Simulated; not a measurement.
# O6Ba2MoCe, PBE: a self-consistent calculation at fixed positions

Program: an electronic-structure code (development build), plane waves with its own PAW datasets. The cell is a known structure type with other elements put in, then strained and with its atoms displaced. It was generated, and needn't be a real material.

## Input

Lengths are in Å, energies in eV and positions fractional. Keys for the starting density, mixing and convergence are left out.

```yaml
crystal:
  lattice:
    - [0.128225, 4.191042, 4.260051]
    - [4.130907, 0.043139, 4.345138]
    - [4.076409, 4.22163, 0.097637]
  atoms:
    - { symbol: O, position: [0.746127, 0.279044, 0.248131] }
    - { symbol: O, position: [0.266455, 0.736581, 0.245214] }
    - { symbol: O, position: [0.279179, 0.7423, 0.721266] }
    - { symbol: O, position: [0.736378, 0.252522, 0.742486] }
    - { symbol: O, position: [0.251839, 0.274734, 0.741568] }
    - { symbol: O, position: [0.74274, 0.74651, 0.252884] }
    - { symbol: Ba, position: [0.254557, 0.228561, 0.275111] }
    - { symbol: Ba, position: [0.756276, 0.732869, 0.747022] }
    - { symbol: Mo, position: [0.508561, 0.485651, 0.504388] }
    - { symbol: Ce, position: [0.999824, 0.010063, 0.984618] }
kpoints:
  mp_grid: { grid: [4, 4, 4], shift: [0.5, 0.0, 0.0] }
magnetization:
  spin_polarized: false
scf:
  occupations: { method: fermi_dirac }
  lower_state_search: "off"
hamiltonian:
  pseudopotentials: { kind: paw }
  xc: pbe
basis:
  ecutwfc: 420
```

## Result

- Free energy: -26846.8807 eV per cell, -2684.6881 eV per atom (its zero depends on the PAW datasets)
- Energy extrapolated to zero smearing: -26846.7727 eV per cell
- Valence electrons: 82
- k-points at the start of the run: 32
- Spin: not polarised

Electrons near each atom are the smooth valence density's integral over a sphere (radii in Å: O 0.95, Ba 1.40, Mo 1.40, Ce 1.40). The spheres may overlap, only waves up to 11 Å⁻¹ are summed, and the values aren't ionic charges.

| Atom | Electrons |
|---|---|
| O 1 | 5.79 |
| O 2 | 5.69 |
| O 3 | 5.78 |
| O 4 | 5.77 |
| O 5 | 5.73 |
| O 6 | 5.69 |
| Ba 7 | 7.40 |
| Ba 8 | 7.40 |
| Mo 9 | 13.49 |
| Ce 10 | 9.94 |

Long-wave Fourier components of the smooth valence density, as its integral over the cell times exp(-iG·r), in electrons:

| h k l | d, Å | Re | Im |
|---|---|---|---|
| 1 1 1 | 4.904 | -4.27 | 0.24 |
| 0 1 0 | 4.835 | -5.22 | -1.23 |
| 0 0 1 | 4.752 | -5.16 | 0.98 |
| 1 0 0 | 4.703 | -5.02 | 0.63 |
| 1 1 0 | 4.251 | 16.5 | -1.83 |
| 1 0 1 | 4.184 | 16.6 | 1.27 |
| 0 1 1 | 4.036 | 16.6 | 0.24 |
| 1 2 1 | 2.993 | 10.3 | 4.39 |
| 2 1 1 | 2.985 | 9.93 | -1.81 |
| 0 1 -1 | 2.978 | 9.55 | 0.76 |
| 1 1 2 | 2.931 | 9.61 | -1.34 |
| 1 -1 0 | 2.879 | 9.20 | -0.52 |
| 1 0 -1 | 2.865 | 9.19 | 0.72 |
| 2 2 1 | 2.586 | -3.25 | -0.46 |

This state isn't known to be the ground state.
